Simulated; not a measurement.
# MgCNi3, PBE: a self-consistent calculation at fixed positions

Program: an electronic-structure code (development build), plane waves with its own PAW datasets. The cell matches entry 1100063 of the Crystallography Open Database, at 1.025 times its volume per atom.

## Input

Lengths are in Å, energies in eV and positions fractional. Keys for the starting density, mixing and convergence are left out.

```yaml
crystal:
  lattice:
    - [3.840763, 0.0, 0.0]
    - [0.0, 3.840763, 0.0]
    - [0.0, 0.0, 3.840763]
  atoms:
    - { symbol: Mg, position: [0.0, 0.0, 0.0] }
    - { symbol: C, position: [0.5, 0.5, 0.5] }
    - { symbol: Ni, position: [0.0, 0.5, 0.5], spin: 2, spin_axis: [-0.26835, 0.20657, -0.94091] }
    - { symbol: Ni, position: [0.5, 0.0, 0.5], spin: 2, spin_axis: [0.45011, -0.64342, -0.6192] }
    - { symbol: Ni, position: [0.5, 0.5, 0.0], spin: 2, spin_axis: [0.11966, -0.60952, 0.78369] }
kpoints:
  mp_grid: { grid: [5, 5, 5], shift: [0.5, 0.5, 0.5] }
magnetization:
  noncollinear: true
  spin_orbit: false
scf:
  occupations: { method: fermi_dirac }
hamiltonian:
  pseudopotentials: { kind: paw }
  xc: pbe
basis:
  ecutwfc: 420
```

## Result

- Free energy: -19694.6605 eV per cell, -3938.9321 eV per atom (its zero depends on the PAW datasets)
- Energy extrapolated to zero smearing: -19694.5928 eV per cell
- Valence electrons: 68
- k-points at the start of the run: 27
- Spin: spinor wavefunctions, with every site's spin moment under 0.01 μB

Electrons near each atom are the smooth valence density's integral over a sphere (radii in Å: Mg 1.40, C 1.06, Ni 1.38). The spheres may overlap, only waves up to 11 Å⁻¹ are summed, and the values aren't ionic charges.

| Atom | Electrons |
|---|---|
| Mg 1 | 9.21 |
| C 2 | 4.06 |
| Ni 3 | 18.16 |
| Ni 4 | 18.16 |
| Ni 5 | 18.16 |

Long-wave Fourier components of the smooth valence density, as its integral over the cell times exp(-iG·r), in electrons:

| h k l | d, Å | Re | Im |
|---|---|---|---|
| 0 0 1 | 3.841 | -9.99 | 0.00 |
| 0 1 0 | 3.841 | -9.99 | 0.00 |
| 1 0 0 | 3.841 | -9.99 | 0.00 |
| 0 1 1 | 2.716 | -4.13 | 0.00 |
| 0 1 -1 | 2.716 | -4.13 | 0.00 |
| 1 0 1 | 2.716 | -4.13 | 0.00 |
| 1 0 -1 | 2.716 | -4.13 | 0.00 |
| 1 1 0 | 2.716 | -4.13 | 0.00 |
| 1 -1 0 | 2.716 | -4.13 | 0.00 |
| 1 1 1 | 2.217 | 38.6 | 0.00 |
| 1 1 -1 | 2.217 | 38.6 | 0.00 |
| 1 -1 1 | 2.217 | 38.6 | 0.00 |
| 1 -1 -1 | 2.217 | 38.6 | 0.00 |
| 0 0 2 | 1.920 | 37.0 | 0.00 |

This state isn't known to be the ground state.
